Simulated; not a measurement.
# Ce2Cr2Ge6, r2SCAN: a self-consistent calculation at fixed positions

Program: an electronic-structure code (development build), plane waves with its own PAW datasets. The cell matches entry 4002000 of the Crystallography Open Database, at 0.987 times its volume per atom.

## Input

Lengths are in Å, energies in eV and positions fractional. Keys for the starting density, mixing and convergence are left out.

```yaml
crystal:
  lattice:
    - [6.123059, 0.0, 0.0]
    - [-3.06153, 5.302729, 0.0]
    - [0.0, 0.0, 5.697133]
  atoms:
    - { symbol: Ce, position: [0.3333, 0.6667, 0.75] }
    - { symbol: Ce, position: [0.6666, 0.3333, 0.25] }
    - { symbol: Cr, position: [0.0, 0.0, 0.0] }
    - { symbol: Cr, position: [0.0, 0.0, 0.5] }
    - { symbol: Ge, position: [0.19308, 0.3862, 0.25] }
    - { symbol: Ge, position: [0.80688, 0.19308, 0.75] }
    - { symbol: Ge, position: [0.6138, 0.80688, 0.25] }
    - { symbol: Ge, position: [0.80692, 0.6138, 0.75] }
    - { symbol: Ge, position: [0.19312, 0.80692, 0.25] }
    - { symbol: Ge, position: [0.3862, 0.19312, 0.75] }
kpoints:
  mp_grid: { grid: [4, 4, 3], shift: [0.0, 0.0, 0.5] }
magnetization:
  spin_polarized: false
scf:
  occupations: { method: cold, width: 0.0262 }
  lower_state_search: standard
hamiltonian:
  pseudopotentials: { kind: paw }
  xc: r2scan
basis:
  ecutwfc: 500
```

## Result

- Free energy: -45765.4713 eV per cell, -4576.5471 eV per atom (its zero depends on the PAW datasets)
- Energy extrapolated to zero smearing: -45765.4712 eV per cell
- Valence electrons: 136
- k-points at the start of the run: 20
- Spin: not polarised

Electrons near each atom are the smooth valence density's integral over a sphere (radii in Å: Ce 1.40, Cr 1.40, Ge 1.40). The spheres may overlap, only waves up to 11 Å⁻¹ are summed, and the values aren't ionic charges.

| Atom | Electrons |
|---|---|
| Ce 1 | 9.33 |
| Ce 2 | 9.33 |
| Cr 3 | 13.58 |
| Cr 4 | 13.58 |
| Ge 5 | 13.18 |
| Ge 6 | 13.18 |
| Ge 7 | 13.18 |
| Ge 8 | 13.18 |
| Ge 9 | 13.18 |
| Ge 10 | 13.18 |

Long-wave Fourier components of the smooth valence density, as its integral over the cell times exp(-iG·r), in electrons:

| h k l | d, Å | Re | Im |
|---|---|---|---|
| 0 1 0 | 5.303 | 14.5 | 0.00 |
| 1 -1 0 | 5.303 | 14.5 | 0.00 |
| 1 0 0 | 5.303 | 14.5 | 0.00 |
| 0 1 1 | 3.881 | 15.6 | 0.00 |
| 0 1 -1 | 3.881 | -15.6 | 0.00 |
| 1 -1 1 | 3.881 | 15.6 | 0.00 |
| 1 -1 -1 | 3.881 | -15.6 | 0.00 |
| 1 0 1 | 3.881 | -15.6 | 0.00 |
| 1 0 -1 | 3.881 | 15.6 | 0.00 |
| 1 -2 0 | 3.062 | 13.4 | 0.00 |
| 1 1 0 | 3.062 | 13.4 | 0.00 |
| 2 -1 0 | 3.062 | 13.4 | 0.01 |
| 0 0 2 | 2.849 | -46.3 | 0.00 |
| 0 2 0 | 2.651 | -11.0 | 0.00 |

This state isn't known to be the ground state.
